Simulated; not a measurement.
# Tl2Au2Y2, PBE with spin-orbit coupling: a self-consistent calculation at fixed positions

Program: an electronic-structure code (development build), plane waves with its own PAW datasets. The cell is a known structure type with other elements put in, then strained and with its atoms displaced. It was generated, and needn't be a real material.

## Input

Lengths are in Å, energies in eV and positions fractional. Keys for the starting density, mixing and convergence are left out.

```yaml
crystal:
  lattice:
    - [2.314562, 4.008416, 0.008971]
    - [-2.218764, 3.953107, -0.0006]
    - [0.015861, 0.00801, 7.509566]
  atoms:
    - { symbol: Tl, position: [0.334614, 0.338664, 0.820533] }
    - { symbol: Tl, position: [0.679314, 0.646723, 0.322414] }
    - { symbol: Au, position: [0.342306, 0.315688, 0.251898] }
    - { symbol: Au, position: [0.678794, 0.649092, 0.745669] }
    - { symbol: "Y", position: [0.005099, 0.99271, 0.033377] }
    - { symbol: "Y", position: [0.987963, 0.006556, 0.534783] }
kpoints:
  mp_grid: { grid: [5, 5, 3], shift: [0.5, 0.0, 0.5] }
magnetization:
  noncollinear: true
  spin_orbit: true
scf:
  occupations: { method: gaussian, width: 0.0284 }
hamiltonian:
  pseudopotentials: { kind: paw_fr }
  xc: pbe
basis:
  ecutwfc: 420
```

## Result

- Free energy: -57035.1491 eV per cell, -9505.8582 eV per atom (its zero depends on the PAW datasets)
- Energy extrapolated to zero smearing: -57035.1473 eV per cell
- Valence electrons: 86
- k-points at the start of the run: 38
- Spin: spinor wavefunctions, with every site's spin moment under 0.01 μB

Electrons near each atom are the smooth valence density's integral over a sphere (radii in Å: Tl 1.40, Au 1.40, Y 1.40). The spheres may overlap, only waves up to 11 Å⁻¹ are summed, and the values aren't ionic charges.

| Atom | Electrons |
|---|---|
| Tl 1 | 11.61 |
| Tl 2 | 11.61 |
| Au 3 | 17.99 |
| Au 4 | 18.00 |
| Y 5 | 8.82 |
| Y 6 | 8.84 |

Long-wave Fourier components of the smooth valence density, as its integral over the cell times exp(-iG·r), in electrons:

| h k l | d, Å | Re | Im |
|---|---|---|---|
| 0 0 1 | 7.510 | -0.79 | 0.14 |
| 1 0 0 | 3.980 | -8.69 | 1.61 |
| 1 1 0 | 3.980 | -9.06 | -0.33 |
| 0 1 0 | 3.898 | -10.5 | -2.01 |
| 0 0 2 | 3.755 | -26.3 | 7.46 |
| 1 0 1 | 3.524 | -10.3 | -6.07 |
| 1 1 1 | 3.519 | 10.2 | 7.33 |
| 1 1 -1 | 3.514 | -9.58 | 5.28 |
| 1 0 -1 | 3.510 | 10.4 | -8.06 |
| 0 1 -1 | 3.463 | 11.3 | -3.39 |
| 0 1 1 | 3.456 | -10.1 | -7.25 |
| 1 0 2 | 2.738 | 23.1 | -8.85 |
| 1 1 2 | 2.734 | 22.3 | -7.61 |
| 1 1 -2 | 2.728 | 23.3 | 8.74 |

This state isn't known to be the ground state.
